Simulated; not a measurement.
# Cd23Zr8, a composed functional: a self-consistent calculation at fixed positions

Program: an electronic-structure code (development build), plane waves with its own PAW datasets. The cell is a crystal's, with a point defect. It was generated, and needn't be a real material.

## Input

Lengths are in Å, energies in eV and positions fractional. Keys for the starting density, mixing and convergence are left out.

```yaml
crystal:
  lattice:
    - [8.879267, 0.003941, 0.021643]
    - [-4.435693, 8.902402, -0.005978]
    - [4.460747, 0.006696, 8.648277]
  atoms:
    - { symbol: Cd, position: [0.002302, 0.255775, 0.251729] }
    - { symbol: Cd, position: [0.988588, 0.739525, 0.757158] }
    - { symbol: Cd, position: [0.4674, 0.233147, 0.278978] }
    - { symbol: Cd, position: [0.242689, 0.237914, 0.757868] }
    - { symbol: Cd, position: [0.520639, 0.764431, 0.725809] }
    - { symbol: Cd, position: [0.24716, 0.746169, 0.255439] }
    - { symbol: Cd, position: [0.760175, 0.25712, 0.74871] }
    - { symbol: Cd, position: [0.759672, 0.729888, 0.264178] }
    - { symbol: Cd, position: [0.121367, 0.002003, 0.254067] }
    - { symbol: Cd, position: [0.101917, 0.487515, 0.750753] }
    - { symbol: Cd, position: [0.625357, 0.998058, 0.267213] }
    - { symbol: Cd, position: [0.355681, 0.007562, 0.742693] }
    - { symbol: Cd, position: [0.616007, 0.492902, 0.755765] }
    - { symbol: Cd, position: [0.384846, 0.509534, 0.252623] }
    - { symbol: Cd, position: [0.869418, 0.99709, 0.7483] }
    - { symbol: Cd, position: [0.867095, 0.488852, 0.247217] }
    - { symbol: Cd, position: [0.13719, 0.262247, 0.506222] }
    - { symbol: Cd, position: [0.141717, 0.743118, 0.993844] }
    - { symbol: Cd, position: [0.374105, 0.240987, 0.983951] }
    - { symbol: Cd, position: [0.624939, 0.755323, 0.006093] }
    - { symbol: Cd, position: [0.368988, 0.738822, 0.501482] }
    - { symbol: Cd, position: [0.88252, 0.251346, 0.016139] }
    - { symbol: Cd, position: [0.872853, 0.743474, 0.521784] }
    - { symbol: Zr, position: [0.988098, 0.998573, 0.014095] }
    - { symbol: Zr, position: [0.007433, 0.510505, 0.504016] }
    - { symbol: Zr, position: [0.505952, 0.004107, 0.988996] }
    - { symbol: Zr, position: [0.245107, 0.000218, 0.496268] }
    - { symbol: Zr, position: [0.515516, 0.519844, 0.489904] }
    - { symbol: Zr, position: [0.270683, 0.498466, 0.97539] }
    - { symbol: Zr, position: [0.752159, 0.005873, 0.490743] }
    - { symbol: Zr, position: [0.73605, 0.491953, 0.99685] }
kpoints:
  mp_grid: { grid: [3, 2, 2], shift: [0.0, 0.0, 0.5] }
magnetization:
  spin_polarized: false
scf:
  occupations: { method: fermi_dirac }
  lower_state_search: "off"
hamiltonian:
  pseudopotentials: { kind: paw }
  xc: { exchange: r2scan, correlation: pbesol }
basis:
  ecutwfc: 500
```

## Result

- Free energy: -223985.5552 eV per cell, -7225.3405 eV per atom (its zero depends on the PAW datasets)
- Energy extrapolated to zero smearing: -223985.1828 eV per cell
- Valence electrons: 556
- k-points at the start of the run: 6
- Spin: not polarised

Electrons near each atom are the smooth valence density's integral over a sphere (radii in Å: Cd 1.40, Zr 1.40). The spheres may overlap, only waves up to 11 Å⁻¹ are summed, and the values aren't ionic charges.

| Atom | Electrons |
|---|---|
| Cd 1 | 18.83 |
| Cd 2 | 18.86 |
| Cd 3 | 18.85 |
| Cd 4 | 18.86 |
| Cd 5 | 18.88 |
| Cd 6 | 18.83 |
| Cd 7 | 18.86 |
| Cd 8 | 18.90 |
| Cd 9 | 18.85 |
| Cd 10 | 18.88 |
| Cd 11 | 18.86 |
| Cd 12 | 18.84 |
| Cd 13 | 18.89 |
| Cd 14 | 18.86 |
| Cd 15 | 18.85 |
| Cd 16 | 18.82 |
| Cd 17 | 18.85 |
| Cd 18 | 18.79 |
| Cd 19 | 18.87 |
| Cd 20 | 18.83 |
| Cd 21 | 18.88 |
| Cd 22 | 18.84 |
| Cd 23 | 18.88 |
| Zr 24 | 9.88 |
| Zr 25 | 9.91 |
| Zr 26 | 9.83 |
| Zr 27 | 9.92 |
| Zr 28 | 9.93 |
| Zr 29 | 9.89 |
| Zr 30 | 9.86 |
| Zr 31 | 9.88 |

Long-wave Fourier components of the smooth valence density, as its integral over the cell times exp(-iG·r), in electrons:

| h k l | d, Å | Re | Im |
|---|---|---|---|
| 0 1 0 | 8.904 | -3.07 | 16.6 |
| 0 0 1 | 8.637 | 8.73 | 4.10 |
| 1 0 1 | 7.235 | -9.63 | 14.8 |
| 1 -1 1 | 7.228 | -7.89 | -9.95 |
| 1 0 0 | 7.208 | 14.9 | -12.9 |
| 1 -1 0 | 7.206 | 16.4 | 11.2 |
| 0 1 1 | 6.203 | 0.62 | -21.4 |
| 0 1 -1 | 6.196 | -1.60 | -21.5 |
| 1 1 1 | 4.752 | 11.9 | -0.50 |
| 1 -2 1 | 4.746 | 9.24 | 0.76 |
| 1 1 0 | 4.742 | -21.2 | -20.2 |
| 1 -2 0 | 4.741 | -6.33 | 10.8 |
| 1 0 2 | 4.674 | 11.1 | -27.7 |
| 1 -1 2 | 4.671 | 18.8 | 21.3 |

This state isn't known to be the ground state.
